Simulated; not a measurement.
# Ge6TiEr2, r2SCAN: a self-consistent calculation at fixed positions

Program: an electronic-structure code (development build), plane waves with its own PAW datasets. The cell is a known structure type with other elements put in, at an estimated volume. It was generated, and needn't be a real material.

## Input

Lengths are in Å, energies in eV and positions fractional. Keys for the starting density, mixing and convergence are left out.

```yaml
crystal:
  lattice:
    - [-3.9794778, 0.0, 0.0]
    - [0.0, -4.11578504, 0.0]
    - [0.0, 2.05789252, 10.51638261]
  atoms:
    - { symbol: Ge, position: [0.5, 0.126, 0.252] }
    - { symbol: Ge, position: [0.5, 0.554, 0.108] }
    - { symbol: Ti, position: [0.5, 0.233, 0.466], spin: 1.0 }
    - { symbol: Ge, position: [0.0, 0.28, 0.56] }
    - { symbol: Ge, position: [0.5, 0.897, 0.794] }
    - { symbol: Er, position: [0.0, 0.0, 0.0], spin: 3.0 }
    - { symbol: Ge, position: [0.0, 0.392, 0.784] }
    - { symbol: Er, position: [0.0, 0.667, 0.334], spin: 3.0 }
    - { symbol: Ge, position: [0.5, 0.782, 0.564] }
kpoints:
  mp_grid: { grid: [5, 5, 2], shift: [0.5, 0.0, 0.0] }
magnetization:
  spin_polarized: true
scf:
  occupations: { method: fermi_dirac }
hamiltonian:
  pseudopotentials: { kind: paw }
  xc: r2scan
basis:
  ecutwfc: 500
```

## Result

- Free energy: -52521.8034 eV per cell, -5835.7559 eV per atom (its zero depends on the PAW datasets)
- Energy extrapolated to zero smearing: -52521.6927 eV per cell
- Valence electrons: 140
- k-points at the start of the run: 26 (the crystal's symmetry wasn't imposed)
- Spin: collinear
- Total spin moment of the cell: about 5.8 μB

Electrons near each atom are the smooth valence density's integral over a sphere (radii in Å: Ge 1.40, Ti 1.40, Er 1.40). The spheres may overlap, only waves up to 11 Å⁻¹ are summed, and the values aren't ionic charges. The spin moments are the program's own, from other spheres that don't overlap.

| Atom | Electrons | Spin moment, μB |
|---|---|---|
| Ge 1 | 13.35 | -0.01 |
| Ge 2 | 13.03 | -0.01 |
| Ti 3 | 11.93 | 0.02 |
| Ge 4 | 13.56 | 0.00 |
| Ge 5 | 12.91 | -0.01 |
| Er 6 | 19.86 | 2.87 |
| Ge 7 | 12.86 | 0.00 |
| Er 8 | 19.91 | 2.85 |
| Ge 9 | 13.40 | 0.00 |

Long-wave Fourier components of the smooth valence density, as its integral over the cell times exp(-iG·r), in electrons:

| h k l | d, Å | Re | Im |
|---|---|---|---|
| 0 0 1 | 10.516 | -8.83 | -6.15 |
| 0 0 2 | 5.258 | 4.96 | 3.17 |
| 0 1 0 | 4.039 | 7.04 | 1.13 |
| 0 1 -1 | 4.039 | 7.04 | -1.13 |
| 1 0 0 | 3.979 | 2.31 | 0.00 |
| 1 0 1 | 3.722 | 7.45 | 5.25 |
| 1 0 -1 | 3.722 | 7.45 | -5.25 |
| 0 1 1 | 3.549 | 16.4 | 10.2 |
| 0 1 -2 | 3.549 | 16.4 | -10.2 |
| 0 0 3 | 3.506 | -1.73 | -0.05 |
| 1 0 2 | 3.173 | 8.07 | 18.5 |
| 1 0 -2 | 3.173 | 8.07 | -18.5 |
| 0 1 2 | 2.942 | 5.25 | -0.94 |
| 0 1 -3 | 2.942 | 5.24 | 0.93 |

This state isn't known to be the ground state. An open f shell has many self-consistent states, and a run often ends in a higher one.
